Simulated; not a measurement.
# Sb3CoZr, r2SCAN: a self-consistent calculation at fixed positions

Program: an electronic-structure code (development build), plane waves with its own PAW datasets. The cell is a known structure type with other elements put in, at an estimated volume. It was generated, and needn't be a real material.

## Input

Lengths are in Å, energies in eV and positions fractional. Keys for the starting density, mixing and convergence are left out.

```yaml
crystal:
  lattice:
    - [4.494945, 0.0, 0.0]
    - [0.0, 4.494945, 0.0]
    - [0.0, 0.0, 4.494945]
  atoms:
    - { symbol: Sb, position: [0.5, 0.5, 0.0] }
    - { symbol: Sb, position: [0.0, 0.5, 0.5] }
    - { symbol: Sb, position: [0.5, 0.0, 0.5] }
    - { symbol: Co, position: [0.5, 0.5, 0.5] }
    - { symbol: Zr, position: [0.0, 0.0, 0.0] }
kpoints:
  mp_grid: { grid: [4, 4, 4], shift: [0.5, 0.5, 0.5] }
magnetization:
  spin_polarized: false
scf:
  occupations: { method: fermi_dirac }
  lower_state_search: "off"
hamiltonian:
  pseudopotentials: { kind: paw }
  xc: r2scan
basis:
  ecutwfc: 500
```

## Result

- Free energy: -28818.9438 eV per cell, -5763.7888 eV per atom (its zero depends on the PAW datasets)
- Energy extrapolated to zero smearing: -28818.8870 eV per cell
- Valence electrons: 74
- k-points at the start of the run: 4
- Spin: not polarised

Electrons near each atom are the smooth valence density's integral over a sphere (radii in Å: Sb 1.40, Co 1.39, Zr 1.40). The spheres may overlap, only waves up to 11 Å⁻¹ are summed, and the values aren't ionic charges.

| Atom | Electrons |
|---|---|
| Sb 1 | 13.60 |
| Sb 2 | 13.60 |
| Sb 3 | 13.60 |
| Co 4 | 18.44 |
| Zr 5 | 9.95 |

Long-wave Fourier components of the smooth valence density, as its integral over the cell times exp(-iG·r), in electrons:

| h k l | d, Å | Re | Im |
|---|---|---|---|
| 0 0 1 | 4.495 | -17.9 | 0.00 |
| 0 1 0 | 4.495 | -17.9 | 0.00 |
| 1 0 0 | 4.495 | -17.9 | 0.00 |
| 0 1 1 | 3.178 | 10.1 | 0.00 |
| 0 1 -1 | 3.178 | 10.1 | 0.00 |
| 1 0 1 | 3.178 | 10.1 | 0.00 |
| 1 0 -1 | 3.178 | 10.1 | 0.00 |
| 1 1 0 | 3.178 | 10.1 | 0.00 |
| 1 -1 0 | 3.178 | 10.1 | 0.00 |
| 1 1 1 | 2.595 | 16.5 | 0.00 |
| 1 1 -1 | 2.595 | 16.5 | 0.00 |
| 1 -1 1 | 2.595 | 16.5 | 0.00 |
| 1 -1 -1 | 2.595 | 16.5 | 0.00 |
| 0 0 2 | 2.248 | 34.7 | 0.00 |

This state isn't known to be the ground state.
